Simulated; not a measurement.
# V6Ir2Ni, PBE: a self-consistent calculation at fixed positions

Program: an electronic-structure code (development build), plane waves with its own PAW datasets. The cell is a crystal's, with a point defect. It was generated, and needn't be a real material.

## Input

Lengths are in Å, energies in eV and positions fractional. Keys for the starting density, mixing and convergence are left out.

```yaml
crystal:
  lattice:
    - [4.513977, 0.002537, 0.00637]
    - [-2.254792, 3.914101, -0.009198]
    - [0.011523, -0.01256, 8.15906]
  atoms:
    - { symbol: V, position: [0.322015, 0.633132, 0.579898] }
    - { symbol: V, position: [0.648947, 0.327955, 0.091792] }
    - { symbol: V, position: [0.364713, 0.66649, 0.922197] }
    - { symbol: V, position: [0.642159, 0.295967, 0.422675] }
    - { symbol: V, position: [0.977325, 0.957294, 0.262912] }
    - { symbol: V, position: [0.012562, 0.991628, 0.742377] }
    - { symbol: Ir, position: [0.306371, 0.659955, 0.259144] }
    - { symbol: Ir, position: [0.663937, 0.328521, 0.752718] }
    - { symbol: Ni, position: [0.075045, 0.091444, 0.01153] }
kpoints:
  mp_grid: { grid: [5, 5, 3], shift: [0.5, 0.0, 0.5] }
magnetization:
  spin_polarized: false
scf:
  occupations: { method: fermi_dirac }
  lower_state_search: "off"
hamiltonian:
  pseudopotentials: { kind: paw }
  xc: pbe
basis:
  ecutwfc: 420
```

## Result

- Free energy: -47183.6333 eV per cell, -5242.6259 eV per atom (its zero depends on the PAW datasets)
- Energy extrapolated to zero smearing: -47183.3795 eV per cell
- Valence electrons: 130
- k-points at the start of the run: 38
- Spin: not polarised

Electrons near each atom are the smooth valence density's integral over a sphere (radii in Å: V 1.40, Ir 1.40, Ni 1.38). The spheres may overlap, only waves up to 11 Å⁻¹ are summed, and the values aren't ionic charges.

| Atom | Electrons |
|---|---|
| V 1 | 11.95 |
| V 2 | 12.12 |
| V 3 | 12.05 |
| V 4 | 11.97 |
| V 5 | 12.43 |
| V 6 | 12.27 |
| Ir 7 | 15.98 |
| Ir 8 | 15.94 |
| Ni 9 | 18.16 |

Long-wave Fourier components of the smooth valence density, as its integral over the cell times exp(-iG·r), in electrons:

| h k l | d, Å | Re | Im |
|---|---|---|---|
| 0 0 1 | 8.159 | 14.5 | -1.94 |
| 0 0 2 | 4.080 | -9.21 | -0.70 |
| 0 1 0 | 3.915 | 0.66 | -7.85 |
| 1 0 0 | 3.913 | -0.36 | -7.89 |
| 1 -1 0 | 3.909 | 4.19 | -0.30 |
| 0 1 -1 | 3.534 | 5.91 | -5.40 |
| 1 -1 1 | 3.531 | 18.0 | 2.53 |
| 1 0 1 | 3.529 | 6.34 | -6.77 |
| 1 0 -1 | 3.527 | 14.8 | -2.98 |
| 0 1 1 | 3.526 | 16.8 | -8.24 |
| 1 -1 -1 | 3.520 | 12.7 | -0.71 |
| 0 1 -2 | 2.829 | -0.11 | -10.2 |
| 1 -1 2 | 2.828 | -0.68 | 3.25 |
| 1 0 2 | 2.825 | -6.16 | -9.77 |

This state isn't known to be the ground state.
